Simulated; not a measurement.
# Gd3Pd3Tl3, LDA: a self-consistent calculation at fixed positions

Program: an electronic-structure code (development build), plane waves with its own PAW datasets. The cell is a known structure type with other elements put in, then strained and with its atoms displaced. It was generated, and needn't be a real material.

## Input

Lengths are in Å, energies in eV and positions fractional. Keys for the starting density, mixing and convergence are left out.

```yaml
crystal:
  lattice:
    - [3.907658, 6.793421, 0.173733]
    - [-3.734997, 6.693735, 0.21115]
    - [-0.019334, 0.114822, 4.019635]
  atoms:
    - { symbol: Gd, position: [0.620613, 0.403538, 0.028834] }
    - { symbol: Gd, position: [0.403992, 0.977878, 0.954444] }
    - { symbol: Gd, position: [0.00839, 0.564564, 8.1e-05] }
    - { symbol: Pd, position: [0.045962, 0.98338, 0.972138] }
    - { symbol: Pd, position: [0.649448, 0.696623, 0.556074] }
    - { symbol: Pd, position: [0.346568, 0.319242, 0.506081] }
    - { symbol: Tl, position: [0.256946, 0.748058, 0.493833] }
    - { symbol: Tl, position: [0.719649, 0.049336, 0.465085] }
    - { symbol: Tl, position: [0.030269, 0.231043, 0.542017] }
kpoints:
  mp_grid: { grid: [3, 3, 5], shift: [0.0, 0.0, 0.5] }
magnetization:
  spin_polarized: false
scf:
  occupations: { method: fermi_dirac, width: 0.0874 }
  lower_state_search: "off"
hamiltonian:
  pseudopotentials: { kind: paw }
  xc: lda
basis:
  ecutwfc: 420
```

## Result

- Free energy: -81338.5953 eV per cell, -9037.6217 eV per atom (its zero depends on the PAW datasets)
- Energy extrapolated to zero smearing: -81337.4801 eV per cell
- Valence electrons: 147
- k-points at the start of the run: 23
- Spin: not polarised

Electrons near each atom are the smooth valence density's integral over a sphere (radii in Å: Gd 1.40, Pd 1.40, Tl 1.40). The spheres may overlap, only waves up to 11 Å⁻¹ are summed, and the values aren't ionic charges.

| Atom | Electrons |
|---|---|
| Gd 1 | 15.86 |
| Gd 2 | 16.00 |
| Gd 3 | 15.81 |
| Pd 4 | 17.52 |
| Pd 5 | 17.34 |
| Pd 6 | 17.35 |
| Tl 7 | 11.50 |
| Tl 8 | 11.44 |
| Tl 9 | 11.56 |

Long-wave Fourier components of the smooth valence density, as its integral over the cell times exp(-iG·r), in electrons:

| h k l | d, Å | Re | Im |
|---|---|---|---|
| 1 1 0 | 6.734 | 0.15 | -8.86 |
| 1 0 0 | 6.722 | -3.61 | -6.20 |
| 0 1 0 | 6.572 | 4.08 | -1.61 |
| 0 0 1 | 4.015 | -1.65 | 9.21 |
| 2 1 0 | 3.916 | 12.2 | 3.85 |
| 1 2 0 | 3.827 | 24.5 | -12.1 |
| 1 -1 0 | 3.820 | 8.62 | -9.54 |
| 1 1 1 | 3.538 | 19.8 | -13.5 |
| 0 1 1 | 3.484 | 0.94 | 7.50 |
| 1 0 1 | 3.476 | 17.7 | 0.28 |
| 1 0 -1 | 3.418 | 12.4 | -0.52 |
| 0 1 -1 | 3.370 | 8.62 | -0.98 |
| 2 2 0 | 3.367 | 12.6 | -2.39 |
| 1 1 -1 | 3.365 | 0.87 | -1.68 |

This state isn't known to be the ground state.
